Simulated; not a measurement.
# Al4Si4Na4, a composed functional: a self-consistent calculation at fixed positions

Program: an electronic-structure code (development build), plane waves with its own PAW datasets. The cell is a slab in vacuum. It was generated, and needn't be a real material.

## Input

Lengths are in Å, energies in eV and positions fractional. Keys for the starting density, mixing and convergence are left out.

```yaml
crystal:
  lattice:
    - [7.582373, 0.0, 0.0]
    - [0.130684, -4.186954, 0.0]
    - [0.0, 0.0, 20.066938]
  atoms:
    - { symbol: Al, position: [0.004489, 0.248148, 0.051885] }
    - { symbol: Al, position: [0.024978, 0.326892, 0.267586] }
    - { symbol: Al, position: [0.977806, 0.711192, 0.153198] }
    - { symbol: Al, position: [0.986802, 0.761405, 0.378127] }
    - { symbol: Si, position: [0.23665, 0.289491, 0.154624] }
    - { symbol: Si, position: [0.218407, 0.292609, 0.375051] }
    - { symbol: Si, position: [0.779008, 0.717937, 0.04047] }
    - { symbol: Si, position: [0.761704, 0.715654, 0.257799] }
    - { symbol: Na, position: [0.639805, 0.167037, 0.159957] }
    - { symbol: Na, position: [0.672824, 0.309457, 0.374779] }
    - { symbol: Na, position: [0.36453, 0.810392, 0.05848] }
    - { symbol: Na, position: [0.39726, 0.746392, 0.243644] }
kpoints:
  mp_grid: { grid: [3, 4, 1], shift: [0.0, 0.0, 0.0] }
magnetization:
  spin_polarized: false
scf:
  occupations: { method: gaussian, width: 0.011 }
  lower_state_search: "off"
hamiltonian:
  pseudopotentials: { kind: paw }
  xc:
    exchange: { pbe: { weight: 1.0, kappa: 0.744, mu: 0.1025 } }
    correlation: pbesol
basis:
  ecutwfc: 420
```

## Result

- Free energy: -10440.1697 eV per cell, -870.0141 eV per atom (its zero depends on the PAW datasets)
- Energy extrapolated to zero smearing: -10440.1697 eV per cell
- Valence electrons: 64
- k-points at the start of the run: 7
- Spin: not polarised

Electrons near each atom are the smooth valence density's integral over a sphere (radii in Å: Al 1.40, Si 1.40, Na 1.40). The spheres may overlap, only waves up to 11 Å⁻¹ are summed, and the values aren't ionic charges.

| Atom | Electrons |
|---|---|
| Al 1 | 1.87 |
| Al 2 | 1.95 |
| Al 3 | 1.97 |
| Al 4 | 1.81 |
| Si 5 | 3.11 |
| Si 6 | 2.94 |
| Si 7 | 2.95 |
| Si 8 | 3.11 |
| Na 9 | 8.30 |
| Na 10 | 8.20 |
| Na 11 | 8.23 |
| Na 12 | 8.30 |

Long-wave Fourier components of the smooth valence density, as its integral over the cell times exp(-iG·r), in electrons:

| h k l | d, Å | Re | Im |
|---|---|---|---|
| 0 0 1 | 20.067 | 12.2 | -44.9 |
| 0 0 2 | 10.034 | -8.99 | -7.68 |
| 1 0 0 | 7.579 | -10.3 | 2.63 |
| 1 0 1 | 7.090 | -1.23 | 4.25 |
| 1 0 -1 | 7.090 | -6.16 | -12.7 |
| 0 0 3 | 6.689 | 3.48 | -9.84 |
| 1 0 2 | 6.047 | -0.52 | 3.04 |
| 1 0 -2 | 6.047 | 8.60 | -6.05 |
| 0 0 4 | 5.017 | -5.98 | -2.69 |
| 1 0 3 | 5.015 | 4.39 | -0.77 |
| 1 0 -3 | 5.015 | 0.23 | 0.19 |
| 0 1 0 | 4.187 | 0.76 | 1.18 |
| 1 0 4 | 4.183 | -6.62 | -9.57 |
| 1 0 -4 | 4.183 | 5.01 | -8.01 |

This state isn't known to be the ground state.
